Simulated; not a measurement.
# Ru, r2SCANh: a self-consistent calculation at fixed positions

Program: an electronic-structure code (development build), plane waves with its own PAW datasets. The cell is a known structure type with other elements put in, then strained and with its atoms displaced. It was generated, and needn't be a real material.

## Input

Lengths are in Å, energies in eV and positions fractional. Keys for the starting density, mixing and convergence are left out.

```yaml
crystal:
  lattice:
    - [-0.016069, 1.899578, 1.914368]
    - [1.920129, -0.024274, 1.922573]
    - [1.923382, 1.911036, -0.027527]
  atoms:
    - { symbol: Ru, position: [0.976804, 0.050293, 0.942041] }
kpoints:
  mp_grid: { grid: [5, 5, 5], shift: [0, 0, 0] }
magnetization:
  spin_polarized: false
scf:
  occupations: { method: fermi_dirac }
hamiltonian:
  pseudopotentials: { kind: paw }
  xc: r2scanh
basis:
  ecutwfc: 500
```

## Result

The hybrid ran on the mesh above. Its free energy and density were then corrected to a 8×8×8 mesh, by adding the change that an r2SCAN run showed between the two meshes.

- Free energy: -5889.7876 eV per cell, -5889.7876 eV per atom (its zero depends on the PAW datasets)
- Valence electrons: 16
- k-points at the start of the run: 63
- Spin: not polarised

Electrons near each atom are the smooth valence density's integral over a sphere (radii in Å: Ru 1.40). The spheres may overlap, only waves up to 11 Å⁻¹ are summed, and the values aren't ionic charges.

| Atom | Electrons |
|---|---|
| Ru 1 | 15.26 |

Long-wave Fourier components of the smooth valence density, as its integral over the cell times exp(-iG·r), in electrons:

| h k l | d, Å | Re | Im |
|---|---|---|---|
| 0 0 1 | 2.241 | 6.37 | 2.43 |
| 0 1 0 | 2.236 | 6.46 | -2.11 |
| 1 0 0 | 2.223 | 6.66 | 0.98 |
| 1 1 1 | 2.198 | 6.51 | 1.28 |
| 1 1 0 | 1.932 | 5.32 | -0.91 |
| 0 1 1 | 1.930 | 5.37 | 0.26 |
| 1 0 1 | 1.917 | 4.63 | 2.59 |
| 0 1 -1 | 1.374 | 1.86 | -1.50 |
| 1 0 -1 | 1.372 | 2.32 | -0.52 |
| 1 -1 0 | 1.365 | 2.09 | 1.04 |
| 1 2 1 | 1.358 | 2.28 | -0.28 |
| 1 1 2 | 1.355 | 1.94 | 1.21 |
| 2 1 1 | 1.348 | 2.11 | 0.75 |
| 1 1 -1 | 1.173 | 1.08 | -0.64 |

This state isn't known to be the ground state.
